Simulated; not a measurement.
# GeBi2, PBE: a self-consistent calculation at fixed positions

Program: an electronic-structure code (development build), plane waves with its own PAW datasets. The cell is a known structure type with other elements put in, then strained and with its atoms displaced. It was generated, and needn't be a real material.

## Input

Lengths are in Å, energies in eV and positions fractional. Keys for the starting density, mixing and convergence are left out.

```yaml
crystal:
  lattice:
    - [-0.072338, 3.666943, 3.645249]
    - [3.696526, -0.034719, 3.60763]
    - [3.714413, 3.64721, -0.052606]
  atoms:
    - { symbol: Ge, position: [0.983966, 0.985862, 0.988541] }
    - { symbol: Bi, position: [0.261787, 0.256347, 0.241903] }
    - { symbol: Bi, position: [0.712142, 0.732359, 0.776818] }
kpoints:
  mp_grid: { grid: [4, 4, 4], shift: [0.5, 0.5, 0.0] }
magnetization:
  spin_polarized: false
scf:
  occupations: { method: fermi_dirac }
  lower_state_search: "off"
hamiltonian:
  pseudopotentials: { kind: paw }
  xc: pbe
basis:
  ecutwfc: 420
```

## Result

- Free energy: -29087.2267 eV per cell, -9695.7422 eV per atom (its zero depends on the PAW datasets)
- Energy extrapolated to zero smearing: -29087.1855 eV per cell
- Valence electrons: 44
- k-points at the start of the run: 32
- Spin: not polarised

Electrons near each atom are the smooth valence density's integral over a sphere (radii in Å: Ge 1.40, Bi 1.40). The spheres may overlap, only waves up to 11 Å⁻¹ are summed, and the values aren't ionic charges.

| Atom | Electrons |
|---|---|
| Ge 1 | 12.59 |
| Bi 2 | 12.71 |
| Bi 3 | 12.72 |

Long-wave Fourier components of the smooth valence density, as its integral over the cell times exp(-iG·r), in electrons:

| h k l | d, Å | Re | Im |
|---|---|---|---|
| 1 0 0 | 4.309 | 8.03 | 0.87 |
| 0 0 1 | 4.279 | 13.6 | 0.68 |
| 0 1 0 | 4.251 | 9.69 | 0.94 |
| 1 1 1 | 4.199 | 13.4 | 3.06 |
| 0 1 1 | 3.740 | -8.61 | 2.17 |
| 1 0 1 | 3.674 | -8.44 | 1.40 |
| 1 1 0 | 3.652 | -7.82 | -0.15 |
| 1 0 -1 | 2.646 | 21.8 | 2.08 |
| 1 -1 0 | 2.641 | 22.3 | 0.73 |
| 1 1 2 | 2.602 | 21.6 | 2.87 |
| 0 1 -1 | 2.596 | 21.7 | 1.37 |
| 2 1 1 | 2.584 | 20.7 | 4.88 |
| 1 2 1 | 2.582 | 21.0 | 4.22 |
| 1 -1 -1 | 2.271 | 10.0 | -0.28 |

This state isn't known to be the ground state.
